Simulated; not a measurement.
# Mn2F6Tl2, r2SCAN: a self-consistent calculation at fixed positions

Program: an electronic-structure code (development build), plane waves with its own PAW datasets. The cell is a known structure type with other elements put in, at an estimated volume. It was generated, and needn't be a real material.

## Input

Lengths are in Å, energies in eV and positions fractional. Keys for the starting density, mixing and convergence are left out.

```yaml
crystal:
  lattice:
    - [0.0, 4.28625718, 4.28625718]
    - [4.28625718, 0.0, 4.28625718]
    - [4.28625718, 4.28625718, 0.0]
  atoms:
    - { symbol: Mn, position: [0.0, 0.0, 0.0], spin: 5.0 }
    - { symbol: Mn, position: [0.5, 0.5, 0.5], spin: -5.0 }
    - { symbol: F, position: [0.75, 0.25, 0.25] }
    - { symbol: F, position: [0.25, 0.75, 0.75] }
    - { symbol: F, position: [0.25, 0.75, 0.25] }
    - { symbol: F, position: [0.75, 0.25, 0.75] }
    - { symbol: F, position: [0.25, 0.25, 0.75] }
    - { symbol: F, position: [0.75, 0.75, 0.25] }
    - { symbol: Tl, position: [0.25, 0.25, 0.25] }
    - { symbol: Tl, position: [0.75, 0.75, 0.75] }
kpoints:
  mp_grid: { grid: [4, 4, 4], shift: [0.0, 0.0, 0.0] }
magnetization:
  spin_polarized: true
scf:
  occupations: { method: fermi_dirac, width: 0.0205 }
hamiltonian:
  pseudopotentials: { kind: paw }
  xc: r2scan
basis:
  ecutwfc: 500
```

## Result

- Free energy: -35591.6794 eV per cell, -3559.1679 eV per atom (its zero depends on the PAW datasets)
- Energy extrapolated to zero smearing: -35591.6794 eV per cell
- Valence electrons: 98
- k-points at the start of the run: 8
- Spin: collinear
- Total spin moment of the cell: about 0.0 μB

Electrons near each atom are the smooth valence density's integral over a sphere (radii in Å: Mn 1.40, F 0.96, Tl 1.40). The spheres may overlap, only waves up to 11 Å⁻¹ are summed, and the values aren't ionic charges. The spin moments are the program's own, from other spheres that don't overlap.

| Atom | Electrons | Spin moment, μB |
|---|---|---|
| Mn 1 | 14.01 | 4.25 |
| Mn 2 | 14.01 | -4.25 |
| F 3 | 6.72 | 0.00 |
| F 4 | 6.72 | 0.00 |
| F 5 | 6.72 | 0.00 |
| F 6 | 6.72 | 0.00 |
| F 7 | 6.72 | 0.00 |
| F 8 | 6.72 | 0.00 |
| Tl 9 | 11.11 | 0.00 |
| Tl 10 | 11.11 | 0.00 |

Long-wave Fourier components of the smooth valence density, as its integral over the cell times exp(-iG·r), in electrons:

| h k l | d, Å | Re | Im |
|---|---|---|---|
| 0 1 1 | 4.286 | 18.3 | 0.00 |
| 1 0 1 | 4.286 | 18.3 | 0.00 |
| 1 1 0 | 4.286 | 18.3 | 0.00 |
| 0 1 -1 | 3.031 | 23.6 | 0.00 |
| 1 0 -1 | 3.031 | 23.6 | 0.00 |
| 1 1 2 | 3.031 | 23.6 | 0.00 |
| 1 2 1 | 3.031 | 23.6 | 0.00 |
| 1 -1 0 | 3.031 | 23.6 | 0.00 |
| 2 1 1 | 3.031 | 23.6 | 0.00 |
| 0 0 2 | 2.475 | -22.0 | 0.00 |
| 0 2 0 | 2.475 | -22.0 | 0.00 |
| 2 0 0 | 2.475 | -22.0 | 0.00 |
| 2 2 2 | 2.475 | -22.0 | 0.00 |
| 0 2 2 | 2.143 | 51.0 | 0.00 |

This state isn't known to be the ground state.
